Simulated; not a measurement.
# Ag4Cl4Br, a composed functional: a self-consistent calculation at fixed positions

Program: an electronic-structure code (development build), plane waves with its own PAW datasets. The cell is a crystal's, with a point defect. It was generated, and needn't be a real material.

## Input

Lengths are in Å, energies in eV and positions fractional. Keys for the starting density, mixing and convergence are left out.

```yaml
crystal:
  lattice:
    - [-5.561082, -0.117457, -0.107843]
    - [0.107843, -0.034856, 5.758963]
    - [2.95192, 5.956046, 2.898548]
  atoms:
    - { symbol: Ag, position: [0.019783, 0.994049, 0.016122] }
    - { symbol: Ag, position: [0.50087, 0.569109, 0.936264] }
    - { symbol: Ag, position: [0.709297, 0.765255, 0.496128] }
    - { symbol: Ag, position: [0.282277, 0.243234, 0.507388] }
    - { symbol: Cl, position: [0.729595, 0.245146, 0.46764] }
    - { symbol: Cl, position: [0.262548, 0.72103, 0.516126] }
    - { symbol: Cl, position: [0.975625, 0.508155, 0.980414] }
    - { symbol: Cl, position: [0.496624, 0.000913, 0.996254] }
    - { symbol: Br, position: [0.909845, 0.032399, 0.265606] }
kpoints:
  mp_grid: { grid: [2, 2, 2], shift: [0, 0, 0] }
magnetization:
  spin_polarized: false
scf:
  occupations: { method: fermi_dirac }
hamiltonian:
  pseudopotentials: { kind: paw }
  xc:
    exchange: pbe
    correlation: pbe
    exx: { coeff: 0.226, omega: 0.302 }
basis:
  ecutwfc: 420
```

## Result

The hybrid ran on the mesh above. Its free energy and density were then corrected to a 4×4×3 mesh, by adding the change that a PBE run showed between the two meshes.

- Free energy: -37476.4776 eV per cell, -4164.0531 eV per atom (its zero depends on the PAW datasets)
- Valence electrons: 111
- k-points at the start of the run: 8
- Spin: not polarised

Electrons near each atom are the smooth valence density's integral over a sphere (radii in Å: Ag 1.40, Cl 1.28, Br 1.40). The spheres may overlap, only waves up to 11 Å⁻¹ are summed, and the values aren't ionic charges.

| Atom | Electrons |
|---|---|
| Ag 1 | 18.14 |
| Ag 2 | 17.93 |
| Ag 3 | 18.04 |
| Ag 4 | 17.89 |
| Cl 5 | 6.24 |
| Cl 6 | 6.41 |
| Cl 7 | 6.24 |
| Cl 8 | 6.31 |
| Br 9 | 6.75 |

Long-wave Fourier components of the smooth valence density, as its integral over the cell times exp(-iG·r), in electrons:

| h k l | d, Å | Re | Im |
|---|---|---|---|
| 0 0 1 | 5.911 | -1.82 | 0.04 |
| 0 1 0 | 5.202 | 7.91 | 6.47 |
| 0 1 1 | 5.148 | -3.52 | -5.66 |
| 1 0 -1 | 5.109 | 3.96 | 10.4 |
| 1 0 0 | 4.949 | -4.40 | 1.35 |
| 1 -1 -1 | 4.076 | -2.30 | -1.27 |
| 1 1 0 | 3.922 | 2.61 | -5.47 |
| 1 -1 -2 | 3.389 | 35.0 | -3.46 |
| 1 1 -1 | 3.327 | 32.1 | -7.16 |
| 1 -1 0 | 3.323 | 38.2 | 6.88 |
| 1 0 -2 | 3.278 | -0.89 | 8.07 |
| 0 1 -1 | 3.272 | 3.62 | 15.9 |
| 0 1 2 | 3.232 | -0.49 | -6.06 |
| 1 1 1 | 3.212 | 38.1 | -8.76 |

This state isn't known to be the ground state.
